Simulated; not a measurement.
# Mn4O8Li4, PBE +U: a self-consistent calculation at fixed positions

Program: an electronic-structure code (development build), plane waves with its own PAW datasets. The cell is a known structure type with other elements put in, at an estimated volume. It was generated, and needn't be a real material.

## Input

Lengths are in Å, energies in eV and positions fractional. Keys for the starting density, mixing and convergence are left out.

```yaml
crystal:
  lattice:
    - [1.33932657, 2.31978531, 0.0]
    - [4.01797972, -2.31978531, 0.0]
    - [0.0, 0.0, 10.55778996]
  atoms:
    - { symbol: Mn, position: [0.0, 0.6667, 0.25] }
    - { symbol: Mn, position: [0.5, 0.1667, 0.25] }
    - { symbol: Mn, position: [5.0e-05, 0.33335, 0.75] }
    - { symbol: Mn, position: [0.50005, 0.83335, 0.75] }
    - { symbol: O, position: [0.0, 0.3333, 0.1418] }
    - { symbol: O, position: [0.5, 0.8333, 0.1418] }
    - { symbol: O, position: [0.49995, 0.16665, 0.6418] }
    - { symbol: O, position: [0.99995, 0.66665, 0.6418] }
    - { symbol: O, position: [0.0, 0.3333, 0.3582] }
    - { symbol: O, position: [0.5, 0.8333, 0.3582] }
    - { symbol: O, position: [5.0e-05, 0.66665, 0.8582] }
    - { symbol: O, position: [0.50005, 0.16665, 0.8582] }
    - { symbol: Li, position: [0.0, 0.0, 0.0] }
    - { symbol: Li, position: [0.5, 0.5, 0.0] }
    - { symbol: Li, position: [0.0, 0.0, 0.5] }
    - { symbol: Li, position: [0.5, 0.5, 0.5] }
kpoints:
  mp_grid: { grid: [7, 4, 2], shift: [0.5, 0.0, 0.0] }
magnetization:
  spin_polarized: true
scf:
  occupations: { method: fermi_dirac }
hamiltonian:
  pseudopotentials: { kind: paw }
  xc: pbe
  hubbard:
    projectors: atomic
    sites: [{ species: Mn, l: d, u: 7.3, j: 0.85 }]
basis:
  ecutwfc: 420
```

## Result

- Free energy: -20940.9158 eV per cell, -1308.8072 eV per atom (its zero depends on the PAW datasets)
- Energy extrapolated to zero smearing: -20940.8342 eV per cell
- Valence electrons: 120
- k-points at the start of the run: 30 (the crystal's symmetry wasn't imposed)
- Spin: collinear
- Total spin moment of the cell: about 0.0 μB

Electrons near each atom are the smooth valence density's integral over a sphere (radii in Å: Mn 1.40, O 0.95, Li 1.40). The spheres may overlap, only waves up to 11 Å⁻¹ are summed, and the values aren't ionic charges. The spin moments are the program's own, from other spheres that don't overlap.

| Atom | Electrons | Spin moment, μB |
|---|---|---|
| Mn 1 | 15.97 | -3.39 |
| Mn 2 | 15.97 | 3.39 |
| Mn 3 | 15.97 | -3.39 |
| Mn 4 | 15.97 | 3.39 |
| O 5 | 5.82 | -0.03 |
| O 6 | 5.82 | 0.03 |
| O 7 | 5.82 | 0.03 |
| O 8 | 5.82 | -0.03 |
| O 9 | 5.82 | -0.03 |
| O 10 | 5.82 | 0.03 |
| O 11 | 5.82 | -0.03 |
| O 12 | 5.82 | 0.03 |
| Li 13 | 3.24 | -0.01 |
| Li 14 | 3.24 | 0.01 |
| Li 15 | 3.24 | -0.01 |
| Li 16 | 3.24 | 0.01 |

Long-wave Fourier components of the smooth valence density, as its integral over the cell times exp(-iG·r), in electrons:

| h k l | d, Å | Re | Im |
|---|---|---|---|
| 0 0 2 | 5.279 | -51.3 | 0.00 |
| 0 0 4 | 2.639 | 14.8 | 0.00 |
| 1 -1 0 | 2.320 | -25.3 | 0.00 |
| 0 2 0 | 2.320 | -25.3 | 0.00 |
| 1 1 0 | 2.320 | -25.3 | 0.00 |
| 1 -1 1 | 2.266 | -10.1 | 0.00 |
| 1 -1 -1 | 2.266 | 10.1 | 0.00 |
| 0 2 1 | 2.266 | -10.1 | 0.01 |
| 0 2 -1 | 2.266 | 10.1 | -0.01 |
| 1 1 1 | 2.266 | 10.1 | -0.01 |
| 1 1 -1 | 2.266 | -10.1 | 0.01 |
| 1 -1 2 | 2.124 | 25.0 | 0.00 |
| 1 -1 -2 | 2.124 | 25.0 | 0.00 |
| 0 2 2 | 2.124 | 25.0 | -0.01 |

This state isn't known to be the ground state.
